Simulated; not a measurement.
# S6P2Tl2, r2SCAN: a self-consistent calculation at fixed positions

Program: an electronic-structure code (development build), plane waves with its own PAW datasets. The cell is a known structure type with other elements put in, at an estimated volume, with no exact symmetry. It was generated, and needn't be a real material. It carries a charge of -1 e.

## Input

Lengths are in Å, energies in eV and positions fractional. Keys for the starting density, mixing and convergence are left out.

```yaml
crystal:
  lattice:
    - [0.0386966, 6.84109538, -0.02288343]
    - [3.84860693, -3.41325332, 4.42660206]
    - [3.87767012, 3.45778879, -4.41812948]
  atoms:
    - { symbol: S, position: [0.507843, 0.310997, 0.298527], spin: 0.1 }
    - { symbol: S, position: [0.490231, 0.695128, 0.691245], spin: 0.1 }
    - { symbol: P, position: [0.345066, 0.341167, 0.657567], spin: 0.1 }
    - { symbol: P, position: [0.656015, 0.662188, 0.333997], spin: 0.1 }
    - { symbol: Tl, position: [0.00868, 0.733374, 0.723841], spin: 0.1 }
    - { symbol: Tl, position: [0.004811, 0.257339, 0.253722], spin: 0.1 }
    - { symbol: S, position: [0.467002, 0.220624, 0.769608], spin: 0.1 }
    - { symbol: S, position: [0.985384, 0.235665, 0.780864], spin: 0.1 }
    - { symbol: S, position: [0.532724, 0.775744, 0.225283], spin: 0.1 }
    - { symbol: S, position: [0.014921, 0.779896, 0.219898], spin: 0.1 }
kpoints:
  mp_grid: { grid: [4, 3, 3], shift: [0.5, 0.0, 0.5] }
magnetization:
  spin_polarized: true
scf:
  occupations: { method: fermi_dirac, width: 0.0928 }
hamiltonian:
  pseudopotentials: { kind: paw }
  xc: r2scan
basis:
  ecutwfc: 500
total_charge: -1.0
```

## Result

- Free energy: -29866.3962 eV per cell, -2986.6396 eV per atom (its zero depends on the PAW datasets)
- Energy extrapolated to zero smearing: -29866.3500 eV per cell
- Valence electrons: 73
- k-points at the start of the run: 18
- Spin: collinear, with every site's spin moment under 0.01 μB

Electrons near each atom are the smooth valence density's integral over a sphere (radii in Å: S 1.32, P 1.39, Tl 1.40). The spheres may overlap, only waves up to 11 Å⁻¹ are summed, and the values aren't ionic charges.

| Atom | Electrons |
|---|---|
| S 1 | 5.71 |
| S 2 | 5.71 |
| P 3 | 5.98 |
| P 4 | 6.13 |
| Tl 5 | 11.18 |
| Tl 6 | 11.19 |
| S 7 | 5.58 |
| S 8 | 5.55 |
| S 9 | 5.64 |
| S 10 | 5.57 |

Long-wave Fourier components of the smooth valence density, as the integral over the cell of the density times exp(-iG·r), in electrons:

| h k l | d, Å | Re | Im |
|---|---|---|---|
| 0 1 0 | 5.819 | -5.96 | 0.01 |
| 0 0 1 | 5.806 | -5.86 | -0.33 |
| 1 -1 1 | 5.424 | 8.20 | -1.04 |
| 1 0 0 | 5.388 | 7.75 | -0.92 |
| 1 0 1 | 5.151 | 10.1 | 0.25 |
| 1 -1 0 | 5.093 | 8.48 | 0.28 |
| 0 1 -1 | 4.411 | 8.59 | -0.70 |
| 0 1 1 | 3.863 | -2.69 | -1.84 |
| 2 -1 1 | 3.420 | 13.1 | -0.47 |
| 1 -1 2 | 3.356 | -2.42 | -0.11 |
| 1 -2 1 | 3.345 | -1.55 | -0.10 |
| 1 1 0 | 3.344 | -1.01 | -0.09 |
| 1 0 -1 | 3.324 | -1.96 | 0.21 |
| 1 0 2 | 3.158 | -11.6 | -0.99 |

This state isn't known to be the ground state.
